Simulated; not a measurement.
# K2Al2Te4, PBE0: a self-consistent calculation at fixed positions

Program: an electronic-structure code (development build), plane waves with its own PAW datasets. The cell is a known structure type with other elements put in, at an estimated volume. It was generated, and needn't be a real material.

## Input

Lengths are in Å, energies in eV and positions fractional. Keys for the starting density, mixing and convergence are left out.

```yaml
crystal:
  lattice:
    - [-4.185972, 4.185972, 3.559877]
    - [4.185972, -4.185972, 3.559877]
    - [4.185972, 4.185972, -3.559877]
  atoms:
    - { symbol: K, position: [0.25, 0.25, 0.0] }
    - { symbol: K, position: [0.75, 0.75, 0.0] }
    - { symbol: Al, position: [0.75, 0.25, 0.5] }
    - { symbol: Al, position: [0.25, 0.75, 0.5] }
    - { symbol: Te, position: [0.17544, 0.32456, 0.5] }
    - { symbol: Te, position: [0.32456, 0.82456, 0.14912] }
    - { symbol: Te, position: [0.82456, 0.67544, 0.5] }
    - { symbol: Te, position: [0.67544, 0.17544, 0.85088] }
kpoints:
  mp_grid: { grid: [2, 2, 2], shift: [0, 0, 0] }
magnetization:
  spin_polarized: false
scf:
  occupations: { method: fermi_dirac }
hamiltonian:
  pseudopotentials: { kind: paw }
  xc: pbe0
basis:
  ecutwfc: 420
```

## Result

The hybrid ran on the mesh above. Its free energy and density were then corrected to a 4×4×3 mesh, by adding the change that a PBE run showed between the two meshes.

- Free energy: -32094.8639 eV per cell, -4011.8580 eV per atom (its zero depends on the PAW datasets)
- Valence electrons: 88
- k-points at the start of the run: 4
- Spin: not polarised

Electrons near each atom are the smooth valence density's integral over a sphere (radii in Å: K 1.40, Al 1.40, Te 1.40). The spheres may overlap, only waves up to 11 Å⁻¹ are summed, and the values aren't ionic charges.

| Atom | Electrons |
|---|---|
| K 1 | 7.85 |
| K 2 | 7.85 |
| Al 3 | 1.86 |
| Al 4 | 1.86 |
| Te 5 | 14.17 |
| Te 6 | 14.17 |
| Te 7 | 14.17 |
| Te 8 | 14.17 |

Long-wave Fourier components of the smooth valence density, as its integral over the cell times exp(-iG·r), in electrons:

| h k l | d, Å | Re | Im |
|---|---|---|---|
| 0 0 1 | 5.920 | -0.12 | 0.00 |
| 1 -1 0 | 5.920 | -0.12 | 0.00 |
| 1 -1 1 | 4.186 | -13.1 | 0.00 |
| 1 -1 -1 | 4.186 | -13.1 | 0.00 |
| 1 1 -1 | 3.560 | 30.3 | 0.00 |
| 2 -1 -1 | 3.314 | -29.5 | 0.00 |
| 0 1 1 | 3.314 | 29.5 | 0.00 |
| 0 1 -2 | 3.314 | -29.5 | 0.00 |
| 1 0 1 | 3.314 | -29.5 | 0.00 |
| 1 0 -2 | 3.314 | 29.5 | 0.00 |
| 1 -2 0 | 3.314 | -29.5 | 0.00 |
| 1 -2 1 | 3.314 | 29.5 | 0.00 |
| 2 -1 0 | 3.314 | 29.5 | 0.00 |
| 0 2 -1 | 3.051 | -17.1 | 0.00 |

This state isn't known to be the ground state.
